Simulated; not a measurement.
# SiGa2Er3H3, PBE: a self-consistent calculation at fixed positions

Program: an electronic-structure code (development build), plane waves with its own PAW datasets. The cell is a known structure type with other elements put in, then strained and with its atoms displaced. It was generated, and needn't be a real material.

## Input

Lengths are in Å, energies in eV and positions fractional. Keys for the starting density, mixing and convergence are left out.

```yaml
crystal:
  lattice:
    - [3.250792, 5.612757, 0.113003]
    - [-3.313042, 5.648697, 0.131271]
    - [-0.011139, 0.085993, 3.864783]
  atoms:
    - { symbol: Si, position: [0.988551, 0.007156, 0.518247], spin: 0.0 }
    - { symbol: Ga, position: [0.341148, 0.316201, 0.994898], spin: 0.0 }
    - { symbol: Ga, position: [0.657757, 0.67289, 0.976035], spin: 0.0 }
    - { symbol: Er, position: [0.56979, 0.430571, 0.481816], spin: 3.0 }
    - { symbol: Er, position: [0.436875, 0.99413, 0.512457], spin: 3.0 }
    - { symbol: Er, position: [0.001732, 0.568837, 0.479393], spin: 3.0 }
    - { symbol: H, position: [0.270251, 0.73641, 0.994639], spin: 0.0 }
    - { symbol: H, position: [0.727353, 0.010242, 0.96697], spin: 0.0 }
    - { symbol: H, position: [0.994844, 0.246405, 0.980381], spin: 0.0 }
kpoints:
  mp_grid: { grid: [3, 3, 5], shift: [0.0, 0.5, 0.0] }
magnetization:
  spin_polarized: true
scf:
  occupations: { method: fermi_dirac, width: 0.0812 }
hamiltonian:
  pseudopotentials: { kind: paw }
  xc: pbe
basis:
  ecutwfc: 420
```

## Result

- Free energy: -44507.4793 eV per cell, -4945.2755 eV per atom (its zero depends on the PAW datasets)
- Energy extrapolated to zero smearing: -44507.3165 eV per cell
- Valence electrons: 99
- k-points at the start of the run: 23
- Spin: collinear
- Total spin moment of the cell: about 7.5 μB

Electrons near each atom are the smooth valence density's integral over a sphere (radii in Å: Si 1.40, Ga 1.40, Er 1.40, H 0.66). The spheres may overlap, only waves up to 11 Å⁻¹ are summed, and the values aren't ionic charges. The spin moments are the program's own, from other spheres that don't overlap.

| Atom | Electrons | Spin moment, μB |
|---|---|---|
| Si 1 | 3.06 | -0.01 |
| Ga 2 | 12.37 | -0.01 |
| Ga 3 | 12.41 | -0.01 |
| Er 4 | 20.14 | 2.52 |
| Er 5 | 20.18 | 2.53 |
| Er 6 | 20.10 | 2.52 |
| H 7 | 0.51 | -0.01 |
| H 8 | 0.51 | -0.01 |
| H 9 | 0.50 | -0.01 |

Long-wave Fourier components of the smooth valence density, as its integral over the cell times exp(-iG·r), in electrons:

| h k l | d, Å | Re | Im |
|---|---|---|---|
| 0 1 0 | 5.696 | -22.0 | 0.10 |
| 1 0 0 | 5.643 | -25.0 | 0.72 |
| 1 1 0 | 5.626 | -23.8 | -0.29 |
| 0 0 1 | 3.862 | -29.0 | -0.39 |
| 1 -1 0 | 3.282 | 1.14 | -22.3 |
| 1 2 0 | 3.272 | 2.03 | -22.4 |
| 1 1 1 | 3.251 | 4.15 | -2.19 |
| 2 1 0 | 3.242 | 2.61 | 23.7 |
| 0 1 1 | 3.237 | 2.49 | 3.20 |
| 1 0 1 | 3.213 | 1.62 | -2.85 |
| 1 0 -1 | 3.162 | 1.44 | 1.58 |
| 0 1 -1 | 3.158 | 4.22 | -4.80 |
| 1 1 -1 | 3.121 | -0.32 | 1.29 |
| 0 2 0 | 2.848 | 21.2 | 0.04 |

This state isn't known to be the ground state. An open f shell has many self-consistent states, and a run often ends in a higher one.
